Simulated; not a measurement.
# N4Sb2Tl2, Hartree-Fock: a self-consistent calculation at fixed positions

Program: an electronic-structure code (development build), plane waves with its own PAW datasets. The cell is a known structure type with other elements put in, at an estimated volume. It was generated, and needn't be a real material.

## Input

Lengths are in Å, energies in eV and positions fractional. Keys for the starting density, mixing and convergence are left out.

```yaml
crystal:
  lattice:
    - [3.667638, 0.0, 0.0]
    - [0.0, 3.948414, 0.0]
    - [0.0, 0.0, 10.529105]
  atoms:
    - { symbol: "N", position: [0.0, 0.5, 0.272] }
    - { symbol: "N", position: [0.5, 0.5, 0.772] }
    - { symbol: "N", position: [0.0, 0.5, 0.728] }
    - { symbol: "N", position: [0.5, 0.5, 0.228] }
    - { symbol: Sb, position: [0.0, 0.0, 0.0] }
    - { symbol: Sb, position: [0.5, 0.0, 0.5] }
    - { symbol: Tl, position: [0.5, 0.5, 0.0] }
    - { symbol: Tl, position: [0.0, 0.5, 0.5] }
kpoints:
  mp_grid: { grid: [3, 3, 1], shift: [0, 0, 0] }
magnetization:
  spin_polarized: false
scf:
  occupations: { method: fermi_dirac, width: 0.0486 }
hamiltonian:
  pseudopotentials: { kind: paw }
  xc: hf
basis:
  ecutwfc: 420
```

## Result

The hybrid ran on the mesh above. Its free energy and density were then corrected to a 5×5×2 mesh, by adding the change that a PBE run showed between the two meshes.

- Free energy: -36944.8003 eV per cell, -4618.1000 eV per atom (its zero depends on the PAW datasets)
- Valence electrons: 76
- k-points at the start of the run: 4
- Spin: not polarised

Electrons near each atom are the smooth valence density's integral over a sphere (radii in Å: N 1.02, Sb 1.40, Tl 1.40). The spheres may overlap, only waves up to 11 Å⁻¹ are summed, and the values aren't ionic charges.

| Atom | Electrons |
|---|---|
| N 1 | 4.32 |
| N 2 | 4.32 |
| N 3 | 4.32 |
| N 4 | 4.32 |
| Sb 5 | 13.17 |
| Sb 6 | 13.17 |
| Tl 7 | 11.48 |
| Tl 8 | 11.48 |

Long-wave Fourier components of the smooth valence density, as its integral over the cell times exp(-iG·r), in electrons:

| h k l | d, Å | Re | Im |
|---|---|---|---|
| 0 0 2 | 5.265 | 27.7 | 0.00 |
| 0 1 0 | 3.948 | -11.3 | 0.00 |
| 1 0 1 | 3.463 | 1.75 | 0.00 |
| 1 0 -1 | 3.463 | 1.75 | 0.00 |
| 0 1 2 | 3.159 | 16.5 | 0.00 |
| 0 1 -2 | 3.159 | 16.5 | 0.00 |
| 0 0 4 | 2.632 | 37.1 | 0.00 |
| 1 1 1 | 2.604 | 28.8 | 0.00 |
| 1 1 -1 | 2.604 | 28.8 | 0.00 |
| 1 -1 1 | 2.604 | 28.8 | 0.00 |
| 1 -1 -1 | 2.604 | 28.8 | 0.00 |
| 1 0 3 | 2.536 | 8.50 | 0.00 |
| 1 0 -3 | 2.536 | 8.50 | 0.00 |
| 0 1 4 | 2.190 | -2.79 | 0.00 |

This state isn't known to be the ground state.
